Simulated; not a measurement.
# Bi8O8I8, r2SCAN: a self-consistent calculation at fixed positions

Program: an electronic-structure code (development build), plane waves with its own PAW datasets. The cell is a crystal's, with a point defect. It was generated, and needn't be a real material.

## Input

Lengths are in Å, energies in eV and positions fractional. Keys for the starting density, mixing and convergence are left out.

```yaml
crystal:
  lattice:
    - [7.894557, 3.931457, 0.021301]
    - [-0.017225, 7.897363, -0.011602]
    - [0.031062, -0.013297, 9.032137]
  atoms:
    - { symbol: Bi, position: [0.124611, 0.065041, 0.131286] }
    - { symbol: Bi, position: [0.127128, 0.566342, 0.13474] }
    - { symbol: Bi, position: [0.626514, 0.305233, 0.134535] }
    - { symbol: Bi, position: [0.621017, 0.811396, 0.130004] }
    - { symbol: Bi, position: [0.383805, 0.179959, 0.869044] }
    - { symbol: Bi, position: [0.377259, 0.691096, 0.86587] }
    - { symbol: Bi, position: [0.872937, 0.438588, 0.86536] }
    - { symbol: Bi, position: [0.877447, 0.939577, 0.866075] }
    - { symbol: O, position: [0.12109, 0.307845, 0.997879] }
    - { symbol: O, position: [0.124488, 0.815977, 0.00056] }
    - { symbol: O, position: [0.627709, 0.062069, 0.994279] }
    - { symbol: O, position: [0.633049, 0.561731, 0.996493] }
    - { symbol: O, position: [0.372764, 0.436822, 0.998663] }
    - { symbol: I, position: [0.37668, 0.930613, 0.001082] }
    - { symbol: O, position: [0.874862, 0.187647, 0.998914] }
    - { symbol: O, position: [0.873442, 0.690165, 0.996572] }
    - { symbol: I, position: [0.123718, 0.065506, 0.66594] }
    - { symbol: I, position: [0.125831, 0.559403, 0.664339] }
    - { symbol: I, position: [0.623439, 0.314024, 0.666697] }
    - { symbol: I, position: [0.631451, 0.808624, 0.666058] }
    - { symbol: I, position: [0.372312, 0.189114, 0.334138] }
    - { symbol: I, position: [0.37519, 0.68293, 0.327721] }
    - { symbol: I, position: [0.870797, 0.441896, 0.338412] }
    - { symbol: O, position: [0.876566, 0.935683, 0.335773] }
kpoints:
  mp_grid: { grid: [3, 3, 2], shift: [0.5, 0.0, 0.5] }
magnetization:
  spin_polarized: false
scf:
  occupations: { method: methfessel_paxton, width: 0.0461 }
  lower_state_search: "off"
hamiltonian:
  pseudopotentials: { kind: paw }
  xc: r2scan
basis:
  ecutwfc: 500
```

## Result

- Free energy: -164042.0219 eV per cell, -6835.0842 eV per atom (its zero depends on the PAW datasets)
- Energy extrapolated to zero smearing: -164042.0219 eV per cell
- Valence electrons: 304
- k-points at the start of the run: 9
- Spin: not polarised

Electrons near each atom are the smooth valence density's integral over a sphere (radii in Å: Bi 1.40, O 0.95, I 1.40). The spheres may overlap, only waves up to 11 Å⁻¹ are summed, and the values aren't ionic charges.

| Atom | Electrons |
|---|---|
| Bi 1 | 13.02 |
| Bi 2 | 12.58 |
| Bi 3 | 12.58 |
| Bi 4 | 13.06 |
| Bi 5 | 13.01 |
| Bi 6 | 13.08 |
| Bi 7 | 12.66 |
| Bi 8 | 12.64 |
| O 9 | 5.70 |
| O 10 | 5.72 |
| O 11 | 5.73 |
| O 12 | 5.73 |
| O 13 | 5.68 |
| I 14 | 16.55 |
| O 15 | 5.70 |
| O 16 | 5.68 |
| I 17 | 15.12 |
| I 18 | 15.12 |
| I 19 | 15.12 |
| I 20 | 15.12 |
| I 21 | 15.12 |
| I 22 | 15.13 |
| I 23 | 15.10 |
| O 24 | 5.30 |

Long-wave Fourier components of the smooth valence density, as its integral over the cell times exp(-iG·r), in electrons:

| h k l | d, Å | Re | Im |
|---|---|---|---|
| 0 0 1 | 9.032 | 70.6 | 9.13 |
| 1 0 0 | 7.903 | -13.8 | -12.3 |
| 0 1 0 | 7.077 | 0.08 | 0.59 |
| 1 1 0 | 7.052 | -6.62 | -17.8 |
| 1 0 1 | 5.968 | -11.6 | 2.47 |
| 1 0 -1 | 5.928 | 2.53 | -9.00 |
| 0 1 -1 | 5.586 | 16.5 | -0.99 |
| 1 1 1 | 5.560 | -6.45 | -3.20 |
| 1 1 -1 | 5.557 | 5.48 | -7.16 |
| 0 1 1 | 5.555 | 11.6 | 13.1 |
| 0 0 2 | 4.516 | -7.02 | -5.91 |
| 1 -1 0 | 4.392 | -13.5 | -5.79 |
| 2 1 0 | 4.374 | 1.00 | -0.95 |
| 1 -1 1 | 3.961 | -7.14 | 5.40 |

This state isn't known to be the ground state.
